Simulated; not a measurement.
# Pr2K2Te4, PBE +U: a self-consistent calculation at fixed positions

Program: an electronic-structure code (development build), plane waves with its own PAW datasets. The cell matches entry 1533751 of the Crystallography Open Database, at 1.035 times its volume per atom.

## Input

Lengths are in Å, energies in eV and positions fractional. Keys for the starting density, mixing and convergence are left out.

```yaml
crystal:
  lattice:
    - [0.0, 2.6845892, 16.45119774]
    - [-2.32491578, -1.34228449, 16.45119774]
    - [2.32491578, -1.34228449, 16.45119774]
  atoms:
    - { symbol: Pr, position: [0.0, 0.0, 0.0], spin: 2.0 }
    - { symbol: Pr, position: [0.5, 0.5, 0.5], spin: -2.0 }
    - { symbol: K, position: [0.25, 0.25, 0.25], spin: 0.0 }
    - { symbol: K, position: [0.75, 0.75, 0.75], spin: 0.0 }
    - { symbol: Te, position: [0.130605, 0.130605, 0.130605], spin: 0.0 }
    - { symbol: Te, position: [0.630605, 0.630605, 0.630605], spin: 0.0 }
    - { symbol: Te, position: [0.369395, 0.369395, 0.369395], spin: 0.0 }
    - { symbol: Te, position: [0.869395, 0.869395, 0.869395], spin: 0.0 }
kpoints:
  mp_grid: { grid: [5, 5, 5], shift: [0.5, 0.5, 0.5] }
magnetization:
  spin_polarized: true
scf:
  occupations: { method: methfessel_paxton, width: 0.1061 }
hamiltonian:
  pseudopotentials: { kind: paw }
  xc: pbe
  hubbard:
    projectors: all-electron-ortho-atomic
    sites: [{ species: Pr, l: f, u_eff: 6.37 }]
basis:
  ecutwfc: 420
```

## Result

- Free energy: -44874.6008 eV per cell, -5609.3251 eV per atom (its zero depends on the PAW datasets)
- Energy extrapolated to zero smearing: -44874.6008 eV per cell
- Valence electrons: 108
- k-points at the start of the run: 63 (the crystal's symmetry wasn't imposed)
- Spin: collinear
- Total spin moment of the cell: about 0.0 μB

Electrons near each atom are the smooth valence density's integral over a sphere (radii in Å: Pr 1.40, K 1.40, Te 1.40). The spheres may overlap, only waves up to 11 Å⁻¹ are summed, and the values aren't ionic charges. The spin moments are the program's own, from other spheres that don't overlap.

| Atom | Electrons | Spin moment, μB |
|---|---|---|
| Pr 1 | 10.25 | 2.01 |
| Pr 2 | 10.25 | -2.01 |
| K 3 | 7.83 | 0.00 |
| K 4 | 7.83 | 0.00 |
| Te 5 | 14.21 | 0.02 |
| Te 6 | 14.21 | -0.02 |
| Te 7 | 14.21 | -0.02 |
| Te 8 | 14.21 | 0.02 |

Long-wave Fourier components of the smooth valence density, as its integral over the cell times exp(-iG·r), in electrons:

| h k l | d, Å | Re | Im |
|---|---|---|---|
| 2 2 2 | 8.226 | 18.8 | 0.00 |
| 4 4 4 | 4.113 | -15.0 | 0.00 |
| 0 1 1 | 3.974 | -0.53 | 0.00 |
| 1 1 0 | 3.974 | -0.54 | 0.00 |
| 1 0 1 | 3.974 | -0.54 | 0.00 |
| 2 1 1 | 3.828 | -18.2 | 0.00 |
| 1 2 1 | 3.828 | -18.2 | 0.00 |
| 1 1 2 | 3.828 | -18.2 | 0.00 |
| 3 3 2 | 3.372 | 63.8 | 0.00 |
| 3 2 3 | 3.372 | 63.8 | 0.00 |
| 2 3 3 | 3.372 | 63.8 | 0.00 |
| 4 3 3 | 3.120 | -12.2 | 0.00 |
| 3 3 4 | 3.120 | -12.2 | 0.00 |
| 3 4 3 | 3.120 | -12.2 | 0.00 |

A later search on this cell and these settings reached a lower state, so the state above isn't the ground state. An open f shell has many self-consistent states, and a run often ends in a higher one.
